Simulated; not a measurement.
# B4Y2, r2SCAN: a self-consistent calculation at fixed positions

Program: an electronic-structure code (development build), plane waves with its own PAW datasets. The cell is a known structure type with other elements put in, then strained and with its atoms displaced. It was generated, and needn't be a real material.

## Input

Lengths are in Å, energies in eV and positions fractional. Keys for the starting density, mixing and convergence are left out.

```yaml
crystal:
  lattice:
    - [-0.001937, 3.47153, 0.036124]
    - [3.593113, -0.001937, 0.012418]
    - [1.775101, 1.6752, -6.04368]
  atoms:
    - { symbol: B, position: [0.411048, 0.415204, 0.163949] }
    - { symbol: B, position: [0.163618, 0.663437, 0.666695] }
    - { symbol: B, position: [0.342239, 0.829429, 0.33268] }
    - { symbol: B, position: [0.586137, 0.593678, 0.832747] }
    - { symbol: "Y", position: [0.989282, 0.992542, 0.002194] }
    - { symbol: "Y", position: [0.762852, 0.249926, 0.496471] }
kpoints:
  mp_grid: { grid: [5, 5, 3], shift: [0.0, 0.0, 0.0] }
magnetization:
  spin_polarized: false
scf:
  occupations: { method: tetrahedron }
  lower_state_search: "off"
hamiltonian:
  pseudopotentials: { kind: paw }
  xc: r2scan
basis:
  ecutwfc: 500
```

## Result

- Free energy: -8348.1632 eV per cell, -1391.3605 eV per atom (its zero depends on the PAW datasets)
- Valence electrons: 34
- k-points at the start of the run: 38
- Spin: not polarised

Electrons near each atom are the smooth valence density's integral over a sphere (radii in Å: B 1.15, Y 1.40). The spheres may overlap, only waves up to 11 Å⁻¹ are summed, and the values aren't ionic charges.

| Atom | Electrons |
|---|---|
| B 1 | 2.77 |
| B 2 | 2.79 |
| B 3 | 2.76 |
| B 4 | 2.79 |
| Y 5 | 9.10 |
| Y 6 | 9.09 |

Long-wave Fourier components of the smooth valence density, as the integral over the cell of the density times exp(-iG·r), in electrons:

| h k l | d, Å | Re | Im |
|---|---|---|---|
| 0 0 1 | 6.067 | 0.04 | -0.30 |
| 0 1 0 | 3.452 | 3.23 | -2.85 |
| 0 1 1 | 3.439 | 3.08 | 3.49 |
| 1 0 0 | 3.355 | 3.66 | 3.62 |
| 1 0 1 | 3.319 | 2.80 | -2.84 |
| 0 0 2 | 3.033 | 7.77 | 0.05 |
| 0 1 -1 | 2.695 | 4.73 | 4.84 |
| 0 1 2 | 2.677 | 4.60 | -4.44 |
| 1 0 -1 | 2.661 | 4.05 | -4.19 |
| 1 0 2 | 2.608 | 4.43 | 4.46 |
| 1 -1 0 | 2.498 | 0.02 | 0.59 |
| 1 1 1 | 2.495 | -0.02 | 0.62 |
| 1 1 0 | 2.323 | 8.85 | 0.11 |
| 1 -1 -1 | 2.318 | 8.96 | -0.26 |

This state isn't known to be the ground state.
